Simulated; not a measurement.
# CdTiO3, a composed functional: a self-consistent calculation at fixed positions

Program: an electronic-structure code (development build), plane waves with its own PAW datasets. The cell is a known structure type with other elements put in, at an estimated volume. It was generated, and needn't be a real material.

## Input

Lengths are in Å, energies in eV and positions fractional. Keys for the starting density, mixing and convergence are left out.

```yaml
crystal:
  lattice:
    - [3.71352113, 0.0, 0.0]
    - [0.01043487, 3.71350235, 0.0]
    - [0.01043487, 0.01040719, 3.71349345]
  atoms:
    - { symbol: Cd, position: [0.0, 0.0, 0.0] }
    - { symbol: Ti, position: [0.4872, 0.4872, 0.4872], spin: 1.0 }
    - { symbol: O, position: [0.5109, 0.5109, 0.0193] }
    - { symbol: O, position: [0.0193, 0.5109, 0.5109] }
    - { symbol: O, position: [0.5109, 0.0193, 0.5109] }
kpoints:
  mp_grid: { grid: [3, 3, 3], shift: [0, 0, 0] }
magnetization:
  spin_polarized: true
scf:
  occupations: { method: fermi_dirac }
hamiltonian:
  pseudopotentials: { kind: paw }
  xc: { preset: r2scan0, exx: 0.137 }
basis:
  ecutwfc: 500
```

## Result

The hybrid ran on the mesh above. Its free energy and density were then corrected to a 5×5×5 mesh, by adding the change that an r2SCAN run showed between the two meshes.

- Free energy: -12480.0539 eV per cell, -2496.0108 eV per atom (its zero depends on the PAW datasets)
- Valence electrons: 50
- k-points at the start of the run: 6
- Spin: collinear, with every site's spin moment under 0.01 μB

Electrons near each atom are the smooth valence density's integral over a sphere (radii in Å: Cd 1.40, Ti 1.40, O 0.95). The spheres may overlap, only waves up to 11 Å⁻¹ are summed, and the values aren't ionic charges.

| Atom | Electrons |
|---|---|
| Cd 1 | 18.38 |
| Ti 2 | 13.39 |
| O 3 | 5.89 |
| O 4 | 5.89 |
| O 5 | 5.89 |

Long-wave Fourier components of the smooth valence density, as the integral over the cell of the density times exp(-iG·r), in electrons:

| h k l | d, Å | Re | Im |
|---|---|---|---|
| 0 0 1 | 3.713 | 1.75 | -0.60 |
| 0 1 0 | 3.713 | 1.75 | -0.60 |
| 1 0 0 | 3.713 | 1.75 | -0.60 |
| 0 1 1 | 2.630 | 14.5 | 2.07 |
| 1 0 1 | 2.630 | 14.5 | 2.07 |
| 1 1 0 | 2.630 | 14.5 | 2.07 |
| 0 1 -1 | 2.622 | 14.5 | 0.00 |
| 1 0 -1 | 2.622 | 14.5 | 0.00 |
| 1 -1 0 | 2.622 | 14.5 | 0.00 |
| 1 1 1 | 2.150 | 14.9 | -3.89 |
| 1 1 -1 | 2.142 | 15.0 | -1.30 |
| 1 -1 1 | 2.142 | 15.0 | -1.30 |
| 1 -1 -1 | 2.142 | 15.0 | 1.30 |
| 0 0 2 | 1.857 | 20.9 | -0.76 |

This state isn't known to be the ground state. A hybrid can settle in a wrong state on a partly filled d or f shell, so these values are doubtful.
